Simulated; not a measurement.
# F12Cr2Hg2, PBE: a self-consistent calculation at fixed positions

Program: an electronic-structure code (development build), plane waves with its own PAW datasets. The cell is a slab in vacuum. It was generated, and needn't be a real material.

## Input

Lengths are in Å, energies in eV and positions fractional. Keys for the starting density, mixing and convergence are left out.

```yaml
crystal:
  lattice:
    - [5.134784, 0.0, 0.0]
    - [-0.074287, -5.62708, 0.0]
    - [0.0, 0.0, 23.70608844]
  atoms:
    - { symbol: F, position: [0.098644, 0.653249, 0.37625426] }
    - { symbol: F, position: [0.637282, 0.324279, 0.53100656] }
    - { symbol: F, position: [0.707688, 0.595008, 0.42274677] }
    - { symbol: F, position: [0.19537, 0.162146, 0.57653818] }
    - { symbol: F, position: [0.174994, 0.431127, 0.47482426] }
    - { symbol: F, position: [0.677535, 0.007398, 0.64144232] }
    - { symbol: F, position: [0.521558, 0.055004, 0.41349089] }
    - { symbol: F, position: [0.000431, 0.608739, 0.58150439] }
    - { symbol: F, position: [0.989359, 0.151368, 0.35855768] }
    - { symbol: F, position: [0.473147, 0.728152, 0.53021769] }
    - { symbol: F, position: [0.997306, 0.895502, 0.46627573] }
    - { symbol: F, position: [0.52362, 0.477373, 0.62214426] }
    - { symbol: Cr, position: [0.846657, 0.888628, 0.38247791], spin: 3.0 }
    - { symbol: Cr, position: [0.368935, 0.445445, 0.54662346], spin: 3.0 }
    - { symbol: Hg, position: [0.332185, 0.34874, 0.38933188] }
    - { symbol: Hg, position: [0.798172, 0.920148, 0.55319564] }
kpoints:
  mp_grid: { grid: [4, 3, 1], shift: [0.0, 0.5, 0.0] }
magnetization:
  spin_polarized: true
scf:
  occupations: { method: fermi_dirac }
hamiltonian:
  pseudopotentials: { kind: paw }
  xc: pbe
efield:
  axis: 3
  dipole_correction: true
basis:
  ecutwfc: 420
```

## Result

- Free energy: -44074.6567 eV per cell, -2754.6660 eV per atom (its zero depends on the PAW datasets)
- Energy extrapolated to zero smearing: -44074.5260 eV per cell
- Valence electrons: 152
- k-points at the start of the run: 7
- Spin: collinear
- Total spin moment of the cell: about 4.0 μB

Electrons near each atom are the smooth valence density's integral over a sphere (radii in Å: F 0.96, Cr 1.40, Hg 1.40). The spheres may overlap, only waves up to 11 Å⁻¹ are summed, and the values aren't ionic charges. The spin moments are the program's own, from other spheres that don't overlap.

| Atom | Electrons | Spin moment, μB |
|---|---|---|
| F 1 | 6.73 | 0.03 |
| F 2 | 6.80 | 0.02 |
| F 3 | 6.64 | 0.00 |
| F 4 | 6.61 | -0.03 |
| F 5 | 6.67 | 0.00 |
| F 6 | 6.44 | -0.42 |
| F 7 | 6.69 | 0.01 |
| F 8 | 6.62 | -0.07 |
| F 9 | 6.78 | 0.04 |
| F 10 | 6.78 | 0.01 |
| F 11 | 6.60 | -0.07 |
| F 12 | 6.53 | -0.15 |
| Cr 13 | 13.92 | 2.25 |
| Cr 14 | 15.30 | 1.18 |
| Hg 15 | 18.55 | 0.00 |
| Hg 16 | 18.43 | -0.06 |

Long-wave Fourier components of the smooth valence density, as its integral over the cell times exp(-iG·r), in electrons:

| h k l | d, Å | Re | Im |
|---|---|---|---|
| 0 0 1 | 23.706 | -128 | -11.5 |
| 0 0 2 | 11.853 | 68.8 | 13.0 |
| 0 0 3 | 7.902 | -4.26 | -0.88 |
| 0 0 4 | 5.926 | -37.1 | -20.1 |
| 0 1 0 | 5.627 | -2.54 | -1.19 |
| 0 1 1 | 5.475 | 0.58 | -0.81 |
| 0 1 -1 | 5.475 | 7.08 | -0.21 |
| 1 0 0 | 5.134 | -2.33 | 4.94 |
| 0 1 2 | 5.083 | -1.77 | 4.86 |
| 0 1 -2 | 5.083 | -10.7 | 3.61 |
| 1 0 1 | 5.018 | -5.24 | -14.4 |
| 1 0 -1 | 5.018 | 11.5 | 7.11 |
| 0 0 5 | 4.741 | 44.1 | 39.8 |
| 1 0 2 | 4.711 | 6.90 | 14.4 |

This state isn't known to be the ground state.
